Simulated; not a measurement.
# CePt2Ga2, a composed functional: a self-consistent calculation at fixed positions

Program: an electronic-structure code (development build), plane waves with its own PAW datasets. The cell is a known structure type with other elements put in, at an estimated volume. It was generated, and needn't be a real material.

## Input

Lengths are in Å, energies in eV and positions fractional. Keys for the starting density, mixing and convergence are left out.

```yaml
crystal:
  lattice:
    - [0.0, 4.285421, 0.0]
    - [4.285421, 0.0, 0.0]
    - [2.142711, 2.142711, -5.291484]
  atoms:
    - { symbol: Ce, position: [0.0, 0.0, 0.0] }
    - { symbol: Pt, position: [0.75, 0.25, 0.5] }
    - { symbol: Pt, position: [0.25, 0.75, 0.5] }
    - { symbol: Ga, position: [0.3814, 0.3814, 0.2372] }
    - { symbol: Ga, position: [0.6186, 0.6186, 0.7628] }
kpoints:
  mp_grid: { grid: [5, 5, 4], shift: [0.5, 0.5, 0.0] }
magnetization:
  spin_polarized: false
scf:
  occupations: { method: fermi_dirac, width: 0.0213 }
  lower_state_search: "off"
hamiltonian:
  pseudopotentials: { kind: paw }
  xc:
    exchange: { pbe: { weight: 1.0, kappa: 0.787, mu: 0.2596 } }
    correlation: lyp
basis:
  ecutwfc: 420
```

## Result

- Free energy: -39354.4341 eV per cell, -7870.8868 eV per atom (its zero depends on the PAW datasets)
- Energy extrapolated to zero smearing: -39354.4260 eV per cell
- Valence electrons: 74
- k-points at the start of the run: 33
- Spin: not polarised

Electrons near each atom are the smooth valence density's integral over a sphere (radii in Å: Ce 1.40, Pt 1.40, Ga 1.40). The spheres may overlap, only waves up to 11 Å⁻¹ are summed, and the values aren't ionic charges.

| Atom | Electrons |
|---|---|
| Ce 1 | 9.24 |
| Pt 2 | 17.06 |
| Pt 3 | 17.06 |
| Ga 4 | 12.39 |
| Ga 5 | 12.39 |

Long-wave Fourier components of the smooth valence density, as its integral over the cell times exp(-iG·r), in electrons:

| h k l | d, Å | Re | Im |
|---|---|---|---|
| 0 0 1 | 5.292 | -20.0 | 0.00 |
| 0 1 0 | 3.972 | -8.60 | 0.00 |
| 0 1 1 | 3.972 | -8.60 | 0.00 |
| 1 0 0 | 3.972 | -8.60 | 0.00 |
| 1 0 1 | 3.972 | -8.60 | 0.00 |
| 1 1 1 | 3.030 | 0.90 | 0.00 |
| 1 -1 0 | 3.030 | 0.90 | 0.00 |
| 0 1 -1 | 2.724 | 14.4 | 0.00 |
| 1 0 -1 | 2.724 | 14.4 | 0.00 |
| 0 1 2 | 2.724 | 14.4 | 0.00 |
| 1 0 2 | 2.724 | 14.4 | 0.00 |
| 0 0 2 | 2.646 | 5.77 | 0.00 |
| 1 1 0 | 2.630 | 23.8 | 0.00 |
| 1 1 2 | 2.630 | 23.8 | 0.00 |

This state isn't known to be the ground state.
